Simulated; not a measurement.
# C2Br2O4Ge2, r2SCAN: a self-consistent calculation at fixed positions

Program: an electronic-structure code (development build), plane waves with its own PAW datasets. The cell is a known structure type with other elements put in, at an estimated volume. It was generated, and needn't be a real material.

## Input

Lengths are in Å, energies in eV and positions fractional. Keys for the starting density, mixing and convergence are left out.

```yaml
crystal:
  lattice:
    - [2.862972, 2.829384, 0.0]
    - [2.862972, -2.829384, 0.0]
    - [0.827997, 0.0, -9.042183]
  atoms:
    - { symbol: C, position: [0.633, 0.367, 0.5] }
    - { symbol: C, position: [0.367, 0.633, 0.5] }
    - { symbol: Br, position: [0.273, 0.273, 0.8811] }
    - { symbol: Br, position: [0.727, 0.727, 0.1189] }
    - { symbol: O, position: [0.788, 0.328, 0.6109] }
    - { symbol: O, position: [0.672, 0.212, 0.3891] }
    - { symbol: O, position: [0.212, 0.672, 0.3891] }
    - { symbol: O, position: [0.328, 0.788, 0.6109] }
    - { symbol: Ge, position: [0.7732, 0.7732, 0.777] }
    - { symbol: Ge, position: [0.2268, 0.2268, 0.223] }
kpoints:
  mp_grid: { grid: [5, 5, 2], shift: [0.0, 0.0, 0.5] }
magnetization:
  spin_polarized: false
scf:
  occupations: { method: fermi_dirac }
  lower_state_search: "off"
hamiltonian:
  pseudopotentials: { kind: paw }
  xc: r2scan
basis:
  ecutwfc: 500
```

## Result

- Free energy: -16966.7558 eV per cell, -1696.6756 eV per atom (its zero depends on the PAW datasets)
- Energy extrapolated to zero smearing: -16966.7558 eV per cell
- Valence electrons: 74
- k-points at the start of the run: 15
- Spin: not polarised

Electrons near each atom are the smooth valence density's integral over a sphere (radii in Å: C 1.06, Br 1.40, O 0.95, Ge 1.40). The spheres may overlap, only waves up to 11 Å⁻¹ are summed, and the values aren't ionic charges.

| Atom | Electrons |
|---|---|
| C 1 | 6.01 |
| C 2 | 6.01 |
| Br 3 | 6.08 |
| Br 4 | 6.08 |
| O 5 | 6.04 |
| O 6 | 6.04 |
| O 7 | 6.04 |
| O 8 | 6.04 |
| Ge 9 | 12.22 |
| Ge 10 | 12.22 |

Long-wave Fourier components of the smooth valence density, as its integral over the cell times exp(-iG·r), in electrons:

| h k l | d, Å | Re | Im |
|---|---|---|---|
| 0 0 1 | 9.042 | -11.4 | 0.00 |
| 0 0 2 | 4.521 | -11.1 | 0.00 |
| 0 1 0 | 4.017 | -4.10 | 0.00 |
| 1 0 0 | 4.017 | -4.10 | 0.00 |
| 0 1 1 | 3.761 | -10.8 | 0.00 |
| 1 0 1 | 3.761 | -10.8 | 0.00 |
| 0 1 -1 | 3.586 | 20.5 | 0.00 |
| 1 0 -1 | 3.586 | 20.5 | 0.00 |
| 0 1 2 | 3.103 | -5.66 | 0.00 |
| 1 0 2 | 3.103 | -5.66 | 0.00 |
| 0 0 3 | 3.014 | -8.13 | 0.00 |
| 0 1 -2 | 2.911 | -5.59 | 0.00 |
| 1 0 -2 | 2.911 | -5.59 | 0.00 |
| 1 1 0 | 2.851 | -5.70 | 0.00 |

This state isn't known to be the ground state.
